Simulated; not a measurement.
# Pb2Pt2, RPBE: a self-consistent calculation at fixed positions

Program: an electronic-structure code (development build), plane waves with its own PAW datasets. The cell matches entry 1539479 of the Crystallography Open Database, at 1.047 times its volume per atom.

## Input

Lengths are in Å, energies in eV and positions fractional. Keys for the starting density, mixing and convergence are left out.

```yaml
crystal:
  lattice:
    - [4.32604189, 0.0, 0.0]
    - [-2.16302095, 3.74646399, 0.0]
    - [0.0, 0.0, 5.55480027]
  atoms:
    - { symbol: Pb, position: [0.0, 0.0, 0.0] }
    - { symbol: Pb, position: [0.0, 0.0, 0.5] }
    - { symbol: Pt, position: [0.3333, 0.6667, 0.25] }
    - { symbol: Pt, position: [0.6666, 0.3333, 0.75] }
kpoints:
  mp_grid: { grid: [5, 5, 3], shift: [0.0, 0.0, 0.0] }
magnetization:
  spin_polarized: false
scf:
  occupations: { method: fermi_dirac }
  lower_state_search: "off"
hamiltonian:
  pseudopotentials: { kind: paw }
  xc: rpbe
basis:
  ecutwfc: 420
```

## Result

- Free energy: -48915.3248 eV per cell, -12228.8312 eV per atom (its zero depends on the PAW datasets)
- Energy extrapolated to zero smearing: -48915.3009 eV per cell
- Valence electrons: 64
- k-points at the start of the run: 18
- Spin: not polarised

Electrons near each atom are the smooth valence density's integral over a sphere (radii in Å: Pb 1.40, Pt 1.40). The spheres may overlap, only waves up to 11 Å⁻¹ are summed, and the values aren't ionic charges.

| Atom | Electrons |
|---|---|
| Pb 1 | 12.20 |
| Pb 2 | 12.20 |
| Pt 3 | 16.93 |
| Pt 4 | 16.93 |

Long-wave Fourier components of the smooth valence density, as its integral over the cell times exp(-iG·r), in electrons:

| h k l | d, Å | Re | Im |
|---|---|---|---|
| 0 1 0 | 3.747 | 5.19 | 0.00 |
| 1 -1 0 | 3.747 | 5.19 | 0.00 |
| 1 0 0 | 3.747 | 5.19 | 0.00 |
| 0 1 1 | 3.106 | 19.4 | 0.00 |
| 0 1 -1 | 3.106 | -19.4 | 0.00 |
| 1 0 1 | 3.106 | -19.4 | -0.01 |
| 1 0 -1 | 3.106 | 19.4 | 0.01 |
| 1 -1 1 | 3.106 | 19.4 | 0.01 |
| 1 -1 -1 | 3.106 | -19.4 | -0.01 |
| 0 0 2 | 2.777 | -6.46 | 0.00 |
| 0 1 2 | 2.231 | 17.9 | 0.00 |
| 0 1 -2 | 2.231 | 17.9 | 0.00 |
| 1 0 2 | 2.231 | 17.9 | 0.00 |
| 1 0 -2 | 2.231 | 17.9 | 0.00 |

This state isn't known to be the ground state.
